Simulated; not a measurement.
# Cs4Ge2, r2SCAN: a self-consistent calculation at fixed positions

Program: an electronic-structure code (development build), plane waves with its own PAW datasets. The cell is a known structure type with other elements put in, at an estimated volume. It was generated, and needn't be a real material.

## Input

Lengths are in Å, energies in eV and positions fractional. Keys for the starting density, mixing and convergence are left out.

```yaml
crystal:
  lattice:
    - [4.288075, 0.0, 0.0]
    - [0.0, 4.288075, 0.0]
    - [0.0, 0.0, 12.241809]
  atoms:
    - { symbol: Cs, position: [0.0, 0.5, 0.139] }
    - { symbol: Cs, position: [0.0, 0.5, 0.639] }
    - { symbol: Cs, position: [0.5, 0.0, 0.361] }
    - { symbol: Cs, position: [0.5, 0.0, 0.861] }
    - { symbol: Ge, position: [0.0, 0.0, 0.0] }
    - { symbol: Ge, position: [0.5, 0.5, 0.5] }
kpoints:
  mp_grid: { grid: [4, 4, 2], shift: [0.5, 0.5, 0.0] }
magnetization:
  spin_polarized: false
scf:
  occupations: { method: fermi_dirac, width: 0.0342 }
  lower_state_search: "off"
hamiltonian:
  pseudopotentials: { kind: paw }
  xc: r2scan
basis:
  ecutwfc: 500
```

## Result

- Free energy: -31340.3844 eV per cell, -5223.3974 eV per atom (its zero depends on the PAW datasets)
- Energy extrapolated to zero smearing: -31340.3583 eV per cell
- Valence electrons: 64
- k-points at the start of the run: 6
- Spin: not polarised

Electrons near each atom are the smooth valence density's integral over a sphere (radii in Å: Cs 1.40, Ge 1.40). The spheres may overlap, only waves up to 11 Å⁻¹ are summed, and the values aren't ionic charges.

| Atom | Electrons |
|---|---|
| Cs 1 | 6.81 |
| Cs 2 | 6.81 |
| Cs 3 | 6.81 |
| Cs 4 | 6.81 |
| Ge 5 | 13.06 |
| Ge 6 | 13.06 |

Long-wave Fourier components of the smooth valence density, as its integral over the cell times exp(-iG·r), in electrons:

| h k l | d, Å | Re | Im |
|---|---|---|---|
| 0 0 2 | 6.121 | 21.0 | 0.00 |
| 0 1 1 | 4.047 | 22.7 | 0.00 |
| 0 1 -1 | 4.047 | 22.7 | 0.00 |
| 1 0 1 | 4.047 | 22.7 | 0.00 |
| 1 0 -1 | 4.047 | 22.7 | 0.00 |
| 0 1 2 | 3.512 | 0.00 | 15.1 |
| 0 1 -2 | 3.512 | 0.00 | -15.1 |
| 1 0 2 | 3.512 | 0.00 | -15.1 |
| 1 0 -2 | 3.512 | 0.00 | 15.1 |
| 0 0 4 | 3.061 | 8.13 | 0.00 |
| 1 1 0 | 3.032 | 7.08 | 0.00 |
| 1 -1 0 | 3.032 | 7.08 | 0.00 |
| 0 1 3 | 2.956 | 19.1 | 0.00 |
| 0 1 -3 | 2.956 | 19.1 | 0.00 |

This state isn't known to be the ground state.
